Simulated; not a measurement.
# LiAg2In, a composed functional: a self-consistent calculation at fixed positions

Program: an electronic-structure code (development build), plane waves with its own PAW datasets. The cell is a known structure type with other elements put in, at an estimated volume, with no exact symmetry. It was generated, and needn't be a real material.

## Input

Lengths are in Å, energies in eV and positions fractional. Keys for the starting density, mixing and convergence are left out.

```yaml
crystal:
  lattice:
    - [-0.02620579, 3.28540867, 3.32338608]
    - [3.14377607, 0.09635744, 3.20082285]
    - [3.17648678, 3.19555615, 0.06364673]
  atoms:
    - { symbol: Li, position: [0.066866, 0.992493, 0.990422] }
    - { symbol: Ag, position: [0.339906, 0.186358, 0.24823] }
    - { symbol: Ag, position: [0.790772, 0.798707, 0.658273] }
    - { symbol: In, position: [0.467006, 0.573954, 0.542457] }
kpoints:
  mp_grid: { grid: [5, 5, 5], shift: [0.5, 0.0, 0.5] }
magnetization:
  spin_polarized: false
scf:
  occupations: { method: fermi_dirac }
  lower_state_search: "off"
hamiltonian:
  pseudopotentials: { kind: paw }
  xc:
    exchange: { pbe: { weight: 1.0, kappa: 1.223, mu: 0.2637 } }
    correlation: pbe
basis:
  ecutwfc: 420
```

## Result

- Free energy: -21110.0975 eV per cell, -5277.5244 eV per atom (its zero depends on the PAW datasets)
- Energy extrapolated to zero smearing: -21110.0827 eV per cell
- Valence electrons: 54
- k-points at the start of the run: 63
- Spin: not polarised

Electrons near each atom are the smooth valence density's integral over a sphere (radii in Å: Li 1.40, Ag 1.40, In 1.40). The spheres may overlap, only waves up to 11 Å⁻¹ are summed, and the values aren't ionic charges.

| Atom | Electrons |
|---|---|
| Li 1 | 2.96 |
| Ag 2 | 18.42 |
| Ag 3 | 18.26 |
| In 4 | 11.94 |

Long-wave Fourier components of the smooth valence density, as the integral over the cell of the density times exp(-iG·r), in electrons:

| h k l | d, Å | Re | Im |
|---|---|---|---|
| 1 0 0 | 3.783 | -11.0 | -0.93 |
| 1 1 1 | 3.743 | -3.31 | 3.65 |
| 0 0 1 | 3.646 | -14.0 | 0.13 |
| 0 1 0 | 3.596 | 4.10 | 4.48 |
| 1 1 0 | 3.226 | -14.8 | 6.49 |
| 1 0 1 | 3.188 | -13.9 | 1.62 |
| 0 1 1 | 3.173 | -16.9 | -13.9 |
| 2 1 1 | 2.336 | 24.0 | -11.9 |
| 1 0 -1 | 2.283 | 21.2 | -10.7 |
| 1 1 2 | 2.252 | 23.0 | -0.33 |
| 1 -1 0 | 2.246 | 20.8 | -4.72 |
| 1 2 1 | 2.241 | 23.0 | -5.39 |
| 0 1 -1 | 2.205 | 21.5 | -4.78 |
| 2 1 0 | 1.982 | -4.17 | -0.29 |

This state isn't known to be the ground state.
